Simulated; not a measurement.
# Co4Ta2Ga2, PBE with spin-orbit coupling: a self-consistent calculation at fixed positions

Program: an electronic-structure code (development build), plane waves with its own PAW datasets. The cell is strained, with displaced atoms. It was generated, and needn't be a real material.

## Input

Lengths are in Å, energies in eV and positions fractional. Keys for the starting density, mixing and convergence are left out.

```yaml
crystal:
  lattice:
    - [-2.966455, 0.00622, 2.961511]
    - [2.977225, -0.002833, 2.972282]
    - [-0.009053, 5.93619, 0.003387]
  atoms:
    - { symbol: Co, position: [0.051012, 0.497585, 0.273678], spin: 3, spin_axis: [-0.00153, 1.0, 0.00057] }
    - { symbol: Co, position: [0.564915, 0.967279, 0.74407], spin: 3, spin_axis: [-0.00153, 1.0, 0.00057] }
    - { symbol: Co, position: [0.998155, 0.511286, 0.745372], spin: 3, spin_axis: [-0.00153, 1.0, 0.00057] }
    - { symbol: Co, position: [0.54638, 0.007206, 0.257285], spin: 3, spin_axis: [-0.00153, 1.0, 0.00057] }
    - { symbol: Ta, position: [0.069389, 0.996744, 0.525524] }
    - { symbol: Ta, position: [0.420551, 0.527403, 0.991681] }
    - { symbol: Ga, position: [0.959154, 0.057375, 0.967961] }
    - { symbol: Ga, position: [0.468572, 0.556531, 0.454994] }
kpoints:
  mp_grid: { grid: [4, 4, 3], shift: [0.5, 0.0, 0.5] }
magnetization:
  noncollinear: true
  spin_orbit: true
scf:
  occupations: { method: fermi_dirac }
hamiltonian:
  pseudopotentials: { kind: paw_fr }
  xc: pbe
basis:
  ecutwfc: 420
```

## Result

- Free energy: -47980.8480 eV per cell, -5997.6060 eV per atom (its zero depends on the PAW datasets)
- Energy extrapolated to zero smearing: -47980.7480 eV per cell
- Valence electrons: 120
- k-points at the start of the run: 48
- Spin: spinor wavefunctions
- Total spin moment of the cell: about (-1.0, 0.5, -1.6) μB

Electrons near each atom are the smooth valence density's integral over a sphere (radii in Å: Co 1.39, Ta 1.40, Ga 1.40). The spheres may overlap, only waves up to 11 Å⁻¹ are summed, and the values aren't ionic charges. The spin moments are the program's own, under a smooth weight round each atom that overlaps its neighbours', so an atom can show some of a neighbour's spin and they needn't add up to the total.

| Atom | Electrons | Spin moment (x, y, z), μB |
|---|---|---|
| Co 1 | 17.35 | -0.25, 0.11, -0.40 |
| Co 2 | 17.34 | -0.19, 0.09, -0.32 |
| Co 3 | 17.33 | -0.10, 0.04, -0.17 |
| Co 4 | 17.00 | -0.44, 0.20, -0.72 |
| Ta 5 | 11.60 | 0.01, 0.00, 0.01 |
| Ta 6 | 11.48 | 0.00, 0.00, 0.00 |
| Ga 7 | 12.72 | -0.01, 0.00, -0.01 |
| Ga 8 | 12.97 | -0.01, 0.01, -0.02 |

Long-wave Fourier components of the smooth valence density, as the integral over the cell of the density times exp(-iG·r), in electrons:

| h k l | d, Å | Re | Im |
|---|---|---|---|
| 0 0 1 | 5.936 | -3.73 | 1.54 |
| 0 1 0 | 4.207 | -0.17 | 4.81 |
| 1 0 0 | 4.192 | 1.20 | -2.00 |
| 0 1 -1 | 3.435 | 7.02 | -10.4 |
| 0 1 1 | 3.430 | 1.07 | -0.71 |
| 1 0 1 | 3.429 | -2.43 | 10.7 |
| 1 0 -1 | 3.419 | 9.99 | -2.60 |
| 1 -1 0 | 2.972 | -21.0 | 24.8 |
| 0 0 2 | 2.968 | -21.2 | 10.2 |
| 1 1 0 | 2.967 | -18.8 | 8.38 |
| 1 -1 1 | 2.661 | 3.53 | 7.00 |
| 1 1 1 | 2.655 | 7.79 | 2.98 |
| 1 -1 -1 | 2.654 | 0.78 | 4.10 |
| 1 1 -1 | 2.653 | -1.05 | 4.26 |

This state isn't known to be the ground state.
